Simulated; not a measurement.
# Rh4Sb4Os4, RPBE with spin-orbit coupling: a self-consistent calculation at fixed positions

Program: an electronic-structure code (development build), plane waves with its own PAW datasets. The cell is a known structure type with other elements put in, at an estimated volume. It was generated, and needn't be a real material.

## Input

Lengths are in Å, energies in eV and positions fractional. Keys for the starting density, mixing and convergence are left out.

```yaml
crystal:
  lattice:
    - [5.80994, 0.0, 0.0]
    - [0.0, 5.80994, 0.0]
    - [0.0, 0.0, 5.80994]
  atoms:
    - { symbol: Rh, position: [0.2539, 0.7461, 0.2461] }
    - { symbol: Rh, position: [0.2461, 0.2539, 0.7461] }
    - { symbol: Rh, position: [0.7539, 0.7539, 0.7539] }
    - { symbol: Rh, position: [0.7461, 0.2461, 0.2539] }
    - { symbol: Sb, position: [0.12677, 0.12677, 0.12677] }
    - { symbol: Sb, position: [0.37323, 0.87323, 0.62677] }
    - { symbol: Sb, position: [0.62677, 0.37323, 0.87323] }
    - { symbol: Sb, position: [0.87323, 0.62677, 0.37323] }
    - { symbol: Os, position: [0.63232, 0.86768, 0.13232] }
    - { symbol: Os, position: [0.86768, 0.13232, 0.63232] }
    - { symbol: Os, position: [0.13232, 0.63232, 0.86768] }
    - { symbol: Os, position: [0.36768, 0.36768, 0.36768] }
kpoints:
  mp_grid: { grid: [3, 3, 3], shift: [0.5, 0.5, 0.5] }
magnetization:
  noncollinear: true
  spin_orbit: true
scf:
  occupations: { method: fermi_dirac }
hamiltonian:
  pseudopotentials: { kind: paw_fr }
  xc: rpbe
basis:
  ecutwfc: 420
```

## Result

- Free energy: -97323.6614 eV per cell, -8110.3051 eV per atom (its zero depends on the PAW datasets)
- Energy extrapolated to zero smearing: -97323.4479 eV per cell
- Valence electrons: 192
- k-points at the start of the run: 4
- Spin: spinor wavefunctions, with every site's spin moment under 0.01 μB

Electrons near each atom are the smooth valence density's integral over a sphere (radii in Å: Rh 1.40, Sb 1.40, Os 1.40). The spheres may overlap, only waves up to 11 Å⁻¹ are summed, and the values aren't ionic charges.

| Atom | Electrons |
|---|---|
| Rh 1 | 17.21 |
| Rh 2 | 17.21 |
| Rh 3 | 17.21 |
| Rh 4 | 17.21 |
| Sb 5 | 13.67 |
| Sb 6 | 13.67 |
| Sb 7 | 13.67 |
| Sb 8 | 13.67 |
| Os 9 | 15.15 |
| Os 10 | 15.15 |
| Os 11 | 15.15 |
| Os 12 | 15.15 |

Long-wave Fourier components of the smooth valence density, as its integral over the cell times exp(-iG·r), in electrons:

| h k l | d, Å | Re | Im |
|---|---|---|---|
| 0 1 1 | 4.108 | 0.00 | 2.54 |
| 0 1 -1 | 4.108 | 0.00 | 2.54 |
| 1 0 1 | 4.108 | 0.00 | 2.54 |
| 1 0 -1 | 4.108 | 0.00 | -2.54 |
| 1 1 0 | 4.108 | 0.00 | 2.54 |
| 1 -1 0 | 4.108 | 0.00 | 2.54 |
| 1 1 1 | 3.354 | 0.87 | -16.1 |
| 1 1 -1 | 3.354 | 0.87 | 16.1 |
| 1 -1 1 | 3.354 | 0.87 | 16.1 |
| 1 -1 -1 | 3.354 | 0.87 | -16.1 |
| 0 0 2 | 2.905 | -46.0 | 0.00 |
| 0 2 0 | 2.905 | -46.0 | 0.00 |
| 2 0 0 | 2.905 | -46.0 | 0.00 |
| 0 1 2 | 2.598 | 0.00 | -42.3 |

This state isn't known to be the ground state.
